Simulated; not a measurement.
# Te4CdAl2, a composed functional: a self-consistent calculation at fixed positions

Program: an electronic-structure code (development build), plane waves with its own PAW datasets. The cell is strained, with displaced atoms. It was generated, and needn't be a real material.

## Input

Lengths are in Å, energies in eV and positions fractional. Keys for the starting density, mixing and convergence are left out.

```yaml
crystal:
  lattice:
    - [-0.065051, 5.957193, -0.092531]
    - [6.021333, -0.065051, 0.025943]
    - [2.951792, 3.040049, -6.249326]
  atoms:
    - { symbol: Te, position: [0.365272, 0.372007, 0.745103] }
    - { symbol: Te, position: [0.592746, 0.128598, 0.252731] }
    - { symbol: Te, position: [0.871088, 0.900964, 0.757919] }
    - { symbol: Te, position: [0.107263, 0.626578, 0.273165] }
    - { symbol: Cd, position: [0.996237, 0.016913, 0.993799] }
    - { symbol: Al, position: [0.734403, 0.256691, 0.503032] }
    - { symbol: Al, position: [0.520261, 0.506347, 0.977951] }
kpoints:
  mp_grid: { grid: [4, 4, 3], shift: [0.0, 0.0, 0.5] }
magnetization:
  spin_polarized: false
scf:
  occupations: { method: fermi_dirac }
  lower_state_search: "off"
hamiltonian:
  pseudopotentials: { kind: paw }
  xc:
    exchange: { pbe: { weight: 1.0, kappa: 0.564, mu: 0.2351 } }
    correlation: lda
basis:
  ecutwfc: 420
```

## Result

- Free energy: -37598.3147 eV per cell, -5371.1878 eV per atom (its zero depends on the PAW datasets)
- Energy extrapolated to zero smearing: -37598.3147 eV per cell
- Valence electrons: 90
- k-points at the start of the run: 26
- Spin: not polarised

Electrons near each atom are the smooth valence density's integral over a sphere (radii in Å: Te 1.40, Cd 1.40, Al 1.40). The spheres may overlap, only waves up to 11 Å⁻¹ are summed, and the values aren't ionic charges.

| Atom | Electrons |
|---|---|
| Te 1 | 14.36 |
| Te 2 | 14.26 |
| Te 3 | 14.35 |
| Te 4 | 14.22 |
| Cd 5 | 19.07 |
| Al 6 | 2.14 |
| Al 7 | 2.02 |

Long-wave Fourier components of the smooth valence density, as the integral over the cell of the density times exp(-iG·r), in electrons:

| h k l | d, Å | Re | Im |
|---|---|---|---|
| 0 0 1 | 6.214 | 15.9 | 1.06 |
| 0 1 0 | 5.435 | 16.9 | -5.37 |
| 1 0 1 | 5.435 | 14.6 | 2.44 |
| 0 1 1 | 5.401 | 19.3 | 1.41 |
| 1 0 0 | 5.307 | 15.1 | 0.94 |
| 1 -1 0 | 4.280 | 16.0 | 0.38 |
| 1 1 1 | 4.189 | 15.9 | 1.56 |
| 1 -1 1 | 3.571 | 12.2 | 45.7 |
| 1 1 2 | 3.499 | 15.0 | -42.1 |
| 1 -1 -1 | 3.480 | 24.2 | -40.2 |
| 1 0 2 | 3.450 | 14.9 | 6.03 |
| 1 1 0 | 3.448 | 13.8 | 40.6 |
| 0 1 -1 | 3.425 | 14.1 | -3.06 |
| 0 1 2 | 3.400 | 9.40 | 0.09 |

This state isn't known to be the ground state.
